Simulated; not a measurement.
# Rh4F12, a composed functional: a self-consistent calculation at fixed positions

Program: an electronic-structure code (development build), plane waves with its own PAW datasets. The cell is a slab in vacuum. It was generated, and needn't be a real material.

## Input

Lengths are in Å, energies in eV and positions fractional. Keys for the starting density, mixing and convergence are left out.

```yaml
crystal:
  lattice:
    - [5.091509, 0.0, 0.0]
    - [-2.308193, -4.792934, 0.0]
    - [0.0, 0.0, 19.301758]
  atoms:
    - { symbol: Rh, position: [0.023223, 0.97844, 0.016679] }
    - { symbol: Rh, position: [0.356693, 0.673707, 0.227365] }
    - { symbol: Rh, position: [0.63485, 0.317241, 0.119008] }
    - { symbol: Rh, position: [0.997723, 0.044251, 0.347821] }
    - { symbol: F, position: [0.87737, 0.108202, 0.088997] }
    - { symbol: F, position: [0.215516, 0.815085, 0.312595] }
    - { symbol: F, position: [0.436195, 0.208957, 0.03987] }
    - { symbol: F, position: [0.766164, 0.900734, 0.266581] }
    - { symbol: F, position: [0.392347, 0.980286, 0.18093] }
    - { symbol: F, position: [0.764417, 0.671703, 0.399942] }
    - { symbol: F, position: [0.51021, 0.511679, 0.164449] }
    - { symbol: F, position: [0.792642, 0.207853, 0.394549] }
    - { symbol: F, position: [0.995047, 0.512678, 0.209066] }
    - { symbol: F, position: [0.285009, 0.142912, 0.440305] }
    - { symbol: F, position: [0.928352, 0.609915, 0.078077] }
    - { symbol: F, position: [0.295172, 0.335014, 0.289813] }
kpoints:
  mp_grid: { grid: [4, 4, 1], shift: [0.5, 0.0, 0.0] }
magnetization:
  spin_polarized: false
scf:
  occupations: { method: methfessel_paxton, width: 0.283 }
  lower_state_search: "off"
hamiltonian:
  pseudopotentials: { kind: paw }
  xc: { exchange: slater, correlation: pbe }
basis:
  ecutwfc: 420
```

## Result

- Free energy: -34303.2261 eV per cell, -2143.9516 eV per atom (its zero depends on the PAW datasets)
- Energy extrapolated to zero smearing: -34303.1940 eV per cell
- Valence electrons: 152
- k-points at the start of the run: 8
- Spin: not polarised

Electrons near each atom are the smooth valence density's integral over a sphere (radii in Å: Rh 1.40, F 0.96). The spheres may overlap, only waves up to 11 Å⁻¹ are summed, and the values aren't ionic charges.

| Atom | Electrons |
|---|---|
| Rh 1 | 16.28 |
| Rh 2 | 17.56 |
| Rh 3 | 17.73 |
| Rh 4 | 16.41 |
| F 5 | 6.71 |
| F 6 | 6.60 |
| F 7 | 6.79 |
| F 8 | 6.68 |
| F 9 | 6.76 |
| F 10 | 6.47 |
| F 11 | 6.98 |
| F 12 | 6.56 |
| F 13 | 6.81 |
| F 14 | 6.44 |
| F 15 | 6.73 |
| F 16 | 6.64 |

Long-wave Fourier components of the smooth valence density, as the integral over the cell of the density times exp(-iG·r), in electrons:

| h k l | d, Å | Re | Im |
|---|---|---|---|
| 0 0 1 | 19.302 | 25.7 | -102 |
| 0 0 2 | 9.651 | -13.3 | -11.2 |
| 0 0 3 | 6.434 | 14.8 | -23.1 |
| 0 0 4 | 4.825 | -5.16 | -9.45 |
| 0 1 0 | 4.793 | 17.2 | -7.96 |
| 0 1 1 | 4.652 | -0.84 | -6.88 |
| 0 1 -1 | 4.652 | -4.91 | -2.92 |
| 1 0 0 | 4.587 | 10.2 | -0.61 |
| 1 0 1 | 4.463 | -6.70 | 6.27 |
| 1 0 -1 | 4.463 | 0.76 | 4.23 |
| 1 -1 0 | 4.403 | 17.1 | -12.1 |
| 0 1 2 | 4.293 | 12.4 | 0.11 |
| 0 1 -2 | 4.293 | 22.6 | -42.4 |
| 1 -1 1 | 4.293 | -1.51 | -17.6 |

This state isn't known to be the ground state.
